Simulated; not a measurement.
# MgK2H4, a composed functional: a self-consistent calculation at fixed positions

Program: an electronic-structure code (development build), plane waves with its own PAW datasets. The cell matches entry 1525678 of the Crystallography Open Database, at 0.983 times its volume per atom.

## Input

Lengths are in Å, energies in eV and positions fractional. Keys for the starting density, mixing and convergence are left out.

```yaml
crystal:
  lattice:
    - [0.0, 4.013014, 0.0]
    - [4.013014, 0.0, 0.0]
    - [2.006507, 2.006507, -6.757177]
  atoms:
    - { symbol: Mg, position: [0.0, 0.0, 0.0] }
    - { symbol: K, position: [0.3513, 0.3513, 0.2974] }
    - { symbol: K, position: [0.6487, 0.6487, 0.7026] }
    - { symbol: H, position: [0.1472, 0.1472, 0.7056] }
    - { symbol: H, position: [0.8528, 0.8528, 0.2944] }
    - { symbol: H, position: [0.5, 0.0, 0.0] }
    - { symbol: H, position: [0.0, 0.5, 0.0] }
kpoints:
  mp_grid: { grid: [3, 3, 2], shift: [0, 0, 0] }
magnetization:
  spin_polarized: false
scf:
  occupations: { method: fermi_dirac }
hamiltonian:
  pseudopotentials: { kind: paw }
  xc:
    exchange: pbe
    correlation: pbe
    exx: { coeff: 0.262, omega: 0.206 }
basis:
  ecutwfc: 420
```

## Result

The hybrid ran on the mesh above. Its free energy and density were then corrected to a 5×5×3 mesh, by adding the change that a PBE run showed between the two meshes.

- Free energy: -5067.0989 eV per cell, -723.8713 eV per atom (its zero depends on the PAW datasets)
- Valence electrons: 32
- k-points at the start of the run: 8
- Spin: not polarised

Electrons near each atom are the smooth valence density's integral over a sphere (radii in Å: Mg 1.40, K 1.40, H 0.66). The spheres may overlap, only waves up to 11 Å⁻¹ are summed, and the values aren't ionic charges.

| Atom | Electrons |
|---|---|
| Mg 1 | 9.02 |
| K 2 | 7.84 |
| K 3 | 7.84 |
| H 4 | 0.64 |
| H 5 | 0.64 |
| H 6 | 0.67 |
| H 7 | 0.67 |

Long-wave Fourier components of the smooth valence density, as its integral over the cell times exp(-iG·r), in electrons:

| h k l | d, Å | Re | Im |
|---|---|---|---|
| 0 0 1 | 6.757 | 6.06 | 0.00 |
| 0 1 0 | 3.847 | 1.71 | 0.00 |
| 0 1 1 | 3.847 | 1.71 | 0.00 |
| 1 0 0 | 3.847 | 1.71 | 0.00 |
| 1 0 1 | 3.847 | 1.71 | 0.00 |
| 0 0 2 | 3.379 | -1.66 | 0.00 |
| 0 1 2 | 2.997 | 15.0 | 0.00 |
| 0 1 -1 | 2.997 | 15.0 | 0.00 |
| 1 0 2 | 2.997 | 15.0 | 0.00 |
| 1 0 -1 | 2.997 | 15.0 | 0.00 |
| 1 1 1 | 2.838 | 16.5 | 0.00 |
| 1 -1 0 | 2.838 | 16.5 | 0.00 |
| 1 1 0 | 2.616 | 2.17 | 0.00 |
| 1 1 2 | 2.616 | 2.17 | 0.00 |

This state isn't known to be the ground state.
